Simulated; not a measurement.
# Y4Pd4Al2, PBE: a self-consistent calculation at fixed positions

Program: an electronic-structure code (development build), plane waves with its own PAW datasets. The cell is a known structure type with other elements put in, at an estimated volume. It was generated, and needn't be a real material.

## Input

Lengths are in Å, energies in eV and positions fractional. Keys for the starting density, mixing and convergence are left out.

```yaml
crystal:
  lattice:
    - [-5.078684, 0.0, 2.947241]
    - [5.078684, 0.0, 2.947241]
    - [0.0, 7.598836, 2.947241]
  atoms:
    - { symbol: "Y", position: [0.30638, 0.6416, 0.09872] }
    - { symbol: "Y", position: [0.74032, 0.4051, 0.90128] }
    - { symbol: "Y", position: [0.3916, 0.55638, 0.59872] }
    - { symbol: "Y", position: [0.1551, 0.99032, 0.40128] }
    - { symbol: Pd, position: [0.74642, 0.069, 0.24458] }
    - { symbol: Pd, position: [0.31358, 0.991, 0.75542] }
    - { symbol: Pd, position: [0.819, 0.99642, 0.74458] }
    - { symbol: Pd, position: [0.741, 0.56358, 0.25542] }
    - { symbol: Al, position: [0.0, 0.0, 0.0] }
    - { symbol: Al, position: [0.75, 0.25, 0.5] }
kpoints:
  mp_grid: { grid: [4, 4, 3], shift: [0.0, 0.0, 0.0] }
magnetization:
  spin_polarized: false
scf:
  occupations: { method: fermi_dirac }
  lower_state_search: "off"
hamiltonian:
  pseudopotentials: { kind: paw }
  xc: pbe
basis:
  ecutwfc: 420
```

## Result

- Free energy: -44369.1808 eV per cell, -4436.9181 eV per atom (its zero depends on the PAW datasets)
- Energy extrapolated to zero smearing: -44369.0247 eV per cell
- Valence electrons: 122
- k-points at the start of the run: 17
- Spin: not polarised

Electrons near each atom are the smooth valence density's integral over a sphere (radii in Å: Y 1.40, Pd 1.40, Al 1.40). The spheres may overlap, only waves up to 11 Å⁻¹ are summed, and the values aren't ionic charges.

| Atom | Electrons |
|---|---|
| Y 1 | 8.75 |
| Y 2 | 8.75 |
| Y 3 | 8.75 |
| Y 4 | 8.75 |
| Pd 5 | 17.36 |
| Pd 6 | 17.36 |
| Pd 7 | 17.36 |
| Pd 8 | 17.36 |
| Al 9 | 2.29 |
| Al 10 | 2.29 |

Long-wave Fourier components of the smooth valence density, as its integral over the cell times exp(-iG·r), in electrons:

| h k l | d, Å | Re | Im |
|---|---|---|---|
| 0 1 0 | 4.833 | 20.7 | 3.96 |
| 0 1 1 | 4.833 | -3.96 | 20.7 |
| 1 0 0 | 4.833 | -3.96 | 20.7 |
| 1 0 1 | 4.833 | 20.7 | 3.96 |
| 1 -1 1 | 4.222 | -10.1 | 0.00 |
| 1 -1 -1 | 4.222 | -10.1 | 0.00 |
| 0 0 2 | 3.799 | -43.6 | 0.00 |
| 0 1 2 | 3.594 | -19.2 | 8.33 |
| 0 1 -1 | 3.594 | -8.33 | -19.2 |
| 1 0 2 | 3.594 | -8.33 | -19.2 |
| 1 0 -1 | 3.594 | -19.2 | 8.33 |
| 1 -1 2 | 3.042 | 20.0 | 0.00 |
| 1 -1 -2 | 3.042 | -20.0 | 0.00 |
| 1 -2 0 | 2.883 | -6.41 | 6.36 |

This state isn't known to be the ground state.
